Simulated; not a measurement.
# KMgBr3, LDA: a self-consistent calculation at fixed positions

Program: an electronic-structure code (development build), plane waves with its own PAW datasets. The cell is a known structure type with other elements put in, at an estimated volume, with no exact symmetry. It was generated, and needn't be a real material.

## Input

Lengths are in Å, energies in eV and positions fractional. Keys for the starting density, mixing and convergence are left out.

```yaml
crystal:
  lattice:
    - [4.80798109, 0.02258846, -0.00166309]
    - [0.02258846, 4.74379461, 0.0180561]
    - [-0.00166309, 0.0180561, 4.74453001]
  atoms:
    - { symbol: K, position: [0.508485, 0.523451, 0.494242] }
    - { symbol: Mg, position: [0.008572, 0.004609, 0.981059] }
    - { symbol: Br, position: [0.492865, 0.988093, 0.99269] }
    - { symbol: Br, position: [0.981993, 0.503602, 0.993021] }
    - { symbol: Br, position: [0.995775, 0.99699, 0.483404] }
kpoints:
  mp_grid: { grid: [4, 4, 4], shift: [0.0, 0.5, 0.5] }
magnetization:
  spin_polarized: false
scf:
  occupations: { method: fermi_dirac }
  lower_state_search: "off"
hamiltonian:
  pseudopotentials: { kind: paw }
  xc: lda
basis:
  ecutwfc: 420
```

## Result

- Free energy: -11486.1171 eV per cell, -2297.2234 eV per atom (its zero depends on the PAW datasets)
- Energy extrapolated to zero smearing: -11486.1171 eV per cell
- Valence electrons: 40
- k-points at the start of the run: 32
- Spin: not polarised

Electrons near each atom are the smooth valence density's integral over a sphere (radii in Å: K 1.40, Mg 1.40, Br 1.40). The spheres may overlap, only waves up to 11 Å⁻¹ are summed, and the values aren't ionic charges.

| Atom | Electrons |
|---|---|
| K 1 | 7.84 |
| Mg 2 | 9.77 |
| Br 3 | 6.29 |
| Br 4 | 6.29 |
| Br 5 | 6.30 |

Long-wave Fourier components of the smooth valence density, as its integral over the cell times exp(-iG·r), in electrons:

| h k l | d, Å | Re | Im |
|---|---|---|---|
| 1 0 0 | 4.808 | 6.51 | 0.38 |
| 0 0 1 | 4.744 | 6.47 | 0.68 |
| 0 1 0 | 4.744 | 6.56 | 1.34 |
| 1 1 0 | 3.393 | 9.33 | -2.34 |
| 1 0 -1 | 3.378 | 9.29 | -1.28 |
| 1 0 1 | 3.376 | 9.41 | 0.14 |
| 0 1 1 | 3.367 | 9.35 | -0.04 |
| 1 -1 0 | 3.361 | 9.43 | -0.02 |
| 0 1 -1 | 3.342 | 9.25 | -1.48 |
| 1 1 1 | 2.766 | -5.08 | -0.11 |
| 1 1 -1 | 2.753 | -5.13 | -0.45 |
| 1 -1 -1 | 2.750 | -5.14 | -1.06 |
| 1 -1 1 | 2.735 | -4.94 | -0.71 |
| 2 0 0 | 2.404 | 15.3 | -0.48 |

This state isn't known to be the ground state.
